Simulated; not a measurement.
# S3SeSn2, PBEsol: a self-consistent calculation at fixed positions

Program: an electronic-structure code (development build), plane waves with its own PAW datasets. The cell is a crystal's, with a point defect. It was generated, and needn't be a real material.

## Input

Lengths are in Å, energies in eV and positions fractional. Keys for the starting density, mixing and convergence are left out.

```yaml
crystal:
  lattice:
    - [5.579382, 3.154058, -0.012059]
    - [-1.820933, 3.086748, -0.007529]
    - [3.696556, 0.017755, 5.947242]
  atoms:
    - { symbol: S, position: [0.179302, 0.146655, 0.255614] }
    - { symbol: Se, position: [0.724546, 0.639618, 0.238662] }
    - { symbol: S, position: [0.294902, 0.32826, 0.762102] }
    - { symbol: S, position: [0.776619, 0.907755, 0.715489] }
    - { symbol: Sn, position: [0.050672, 0.005596, 0.981325] }
    - { symbol: Sn, position: [0.477783, 0.548217, 0.976576] }
kpoints:
  mp_grid: { grid: [3, 5, 3], shift: [0.0, 0.5, 0.5] }
magnetization:
  spin_polarized: false
scf:
  occupations: { method: gaussian, width: 0.0442 }
  lower_state_search: "off"
hamiltonian:
  pseudopotentials: { kind: paw }
  xc: pbesol
basis:
  ecutwfc: 420
```

## Result

- Free energy: -19978.8165 eV per cell, -3329.8028 eV per atom (its zero depends on the PAW datasets)
- Energy extrapolated to zero smearing: -19978.8165 eV per cell
- Valence electrons: 62
- k-points at the start of the run: 23
- Spin: not polarised

Electrons near each atom are the smooth valence density's integral over a sphere (radii in Å: S 1.32, Se 1.40, Sn 1.40). The spheres may overlap, only waves up to 11 Å⁻¹ are summed, and the values aren't ionic charges.

| Atom | Electrons |
|---|---|
| S 1 | 5.34 |
| Se 2 | 14.95 |
| S 3 | 5.64 |
| S 4 | 5.18 |
| Sn 5 | 12.58 |
| Sn 6 | 12.38 |

Long-wave Fourier components of the smooth valence density, as its integral over the cell times exp(-iG·r), in electrons:

| h k l | d, Å | Re | Im |
|---|---|---|---|
| 0 0 1 | 5.949 | 23.5 | -6.48 |
| 1 0 0 | 5.651 | -1.20 | 4.72 |
| 1 0 1 | 5.633 | 9.27 | -6.12 |
| 0 1 -1 | 3.435 | -8.14 | -4.03 |
| 0 1 0 | 3.427 | -4.02 | 7.78 |
| 1 0 -1 | 3.378 | -9.74 | -3.81 |
| 1 0 2 | 3.367 | 5.24 | -12.9 |
| 2 0 1 | 3.204 | 6.59 | 6.47 |
| 1 -1 1 | 3.152 | 6.82 | -5.25 |
| 1 1 0 | 3.103 | 4.28 | -10.6 |
| 0 0 2 | 2.975 | -2.54 | 2.11 |
| 2 0 0 | 2.825 | -2.15 | -5.53 |
| 2 0 2 | 2.817 | 28.4 | 6.16 |
| 1 -1 2 | 2.788 | -1.64 | 6.99 |

This state isn't known to be the ground state.
